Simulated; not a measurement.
# CdSnNa2S4, a composed functional: a self-consistent calculation at fixed positions

Program: an electronic-structure code (development build), plane waves with its own PAW datasets. The cell matches entry 7011307 of the Crystallography Open Database, at 0.981 times its volume per atom.

## Input

Lengths are in Å, energies in eV and positions fractional. Keys for the starting density, mixing and convergence are left out.

```yaml
crystal:
  lattice:
    - [4.61088485, 4.67993387, 0.0]
    - [4.61088485, -4.67993387, 0.0]
    - [4.61793878, 0.0, -4.64542923]
  atoms:
    - { symbol: Cd, position: [0.0054, 0.9946, 0.5] }
    - { symbol: Sn, position: [0.25505, 0.74495, 0.0] }
    - { symbol: Na, position: [0.7966, 0.2034, 0.0] }
    - { symbol: Na, position: [0.5373, 0.4627, 0.5] }
    - { symbol: S, position: [0.6156, 0.8502, 0.9741] }
    - { symbol: S, position: [0.1498, 0.3844, 0.0259] }
    - { symbol: S, position: [0.3335, 0.0803, 0.5618] }
    - { symbol: S, position: [0.9197, 0.6665, 0.4382] }
kpoints:
  mp_grid: { grid: [4, 4, 4], shift: [0.0, 0.0, 0.0] }
magnetization:
  spin_polarized: false
scf:
  occupations: { method: tetrahedron }
  lower_state_search: "off"
hamiltonian:
  pseudopotentials: { kind: paw }
  xc: { exchange: { b88: 0.86, rpbe: 0.14 }, correlation: pbe }
basis:
  ecutwfc: 420
```

## Result

- Free energy: -20919.5456 eV per cell, -2614.9432 eV per atom (its zero depends on the PAW datasets)
- Valence electrons: 76
- k-points at the start of the run: 24
- Spin: not polarised

Electrons near each atom are the smooth valence density's integral over a sphere (radii in Å: Cd 1.40, Sn 1.40, Na 1.40, S 1.32). The spheres may overlap, only waves up to 11 Å⁻¹ are summed, and the values aren't ionic charges.

| Atom | Electrons |
|---|---|
| Cd 1 | 18.83 |
| Sn 2 | 12.49 |
| Na 3 | 8.22 |
| Na 4 | 8.35 |
| S 5 | 5.41 |
| S 6 | 5.41 |
| S 7 | 5.41 |
| S 8 | 5.41 |

Long-wave Fourier components of the smooth valence density, as its integral over the cell times exp(-iG·r), in electrons:

| h k l | d, Å | Re | Im |
|---|---|---|---|
| 1 0 1 | 5.367 | -8.77 | -7.51 |
| 0 1 1 | 5.367 | -8.77 | 7.51 |
| 0 1 0 | 5.361 | 12.5 | 5.02 |
| 1 0 0 | 5.361 | 12.5 | -5.02 |
| 1 -1 0 | 4.680 | 7.01 | 0.28 |
| 0 0 1 | 4.645 | -5.46 | 0.00 |
| 1 1 1 | 4.611 | -5.50 | 0.00 |
| 1 -1 1 | 3.297 | -34.1 | 20.3 |
| 1 -1 -1 | 3.297 | -34.1 | 20.3 |
| 2 0 1 | 3.284 | -35.4 | -3.41 |
| 0 2 1 | 3.284 | -35.4 | 3.41 |
| 1 1 2 | 3.275 | 25.3 | 0.00 |
| 1 1 0 | 3.270 | 25.2 | 0.00 |
| 2 -1 1 | 2.817 | -11.7 | -0.91 |

This state isn't known to be the ground state.
